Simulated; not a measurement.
# Sn2Ag3PtLi2, r2SCAN: a self-consistent calculation at fixed positions

Program: an electronic-structure code (development build), plane waves with its own PAW datasets. The cell is a crystal's, with a point defect. It was generated, and needn't be a real material.

## Input

Lengths are in Å, energies in eV and positions fractional. Keys for the starting density, mixing and convergence are left out.

```yaml
crystal:
  lattice:
    - [-3.284904, 0.042221, 3.293042]
    - [3.317663, -0.021905, 3.325802]
    - [-0.064126, 6.554218, 0.020316]
  atoms:
    - { symbol: Sn, position: [0.010837, 0.041112, 0.988294] }
    - { symbol: Sn, position: [0.514147, 0.515115, 0.492024] }
    - { symbol: Ag, position: [0.010489, 0.523692, 0.239477] }
    - { symbol: Ag, position: [0.514719, 0.983223, 0.747947] }
    - { symbol: Pt, position: [0.008539, 0.508346, 0.746897] }
    - { symbol: Ag, position: [0.497242, 0.009764, 0.246012] }
    - { symbol: Li, position: [0.984318, 0.994819, 0.490735] }
    - { symbol: Li, position: [0.502055, 0.496376, 0.006388] }
kpoints:
  mp_grid: { grid: [4, 4, 3], shift: [0.0, 0.0, 0.0] }
magnetization:
  spin_polarized: false
scf:
  occupations: { method: tetrahedron }
  lower_state_search: "off"
hamiltonian:
  pseudopotentials: { kind: paw }
  xc: r2scan
basis:
  ecutwfc: 500
```

## Result

- Free energy: -47838.2835 eV per cell, -5979.7854 eV per atom (its zero depends on the PAW datasets)
- Valence electrons: 109
- k-points at the start of the run: 26
- Spin: not polarised

Electrons near each atom are the smooth valence density's integral over a sphere (radii in Å: Sn 1.40, Ag 1.40, Pt 1.40, Li 1.40). The spheres may overlap, only waves up to 11 Å⁻¹ are summed, and the values aren't ionic charges.

| Atom | Electrons |
|---|---|
| Sn 1 | 12.32 |
| Sn 2 | 12.29 |
| Ag 3 | 18.10 |
| Ag 4 | 18.09 |
| Pt 5 | 16.93 |
| Ag 6 | 18.13 |
| Li 7 | 2.71 |
| Li 8 | 2.73 |

Long-wave Fourier components of the smooth valence density, as its integral over the cell times exp(-iG·r), in electrons:

| h k l | d, Å | Re | Im |
|---|---|---|---|
| 0 0 1 | 6.553 | 1.02 | -1.06 |
| 0 1 0 | 4.697 | 1.07 | 2.09 |
| 1 0 0 | 4.651 | -1.29 | -0.15 |
| 0 1 -1 | 3.835 | 15.1 | -5.81 |
| 1 0 1 | 3.826 | 14.0 | -1.97 |
| 0 1 1 | 3.801 | 13.6 | -1.05 |
| 1 0 -1 | 3.760 | 17.3 | -1.55 |
| 1 1 0 | 3.309 | -31.1 | 0.39 |
| 1 -1 0 | 3.301 | -30.6 | 2.28 |
| 0 0 2 | 3.277 | -30.7 | -1.01 |
| 1 -1 1 | 2.971 | -5.56 | 3.02 |
| 1 1 1 | 2.962 | 1.35 | 0.30 |
| 1 1 -1 | 2.946 | -3.40 | -2.61 |
| 1 -1 -1 | 2.925 | 3.67 | -0.74 |

This state isn't known to be the ground state.
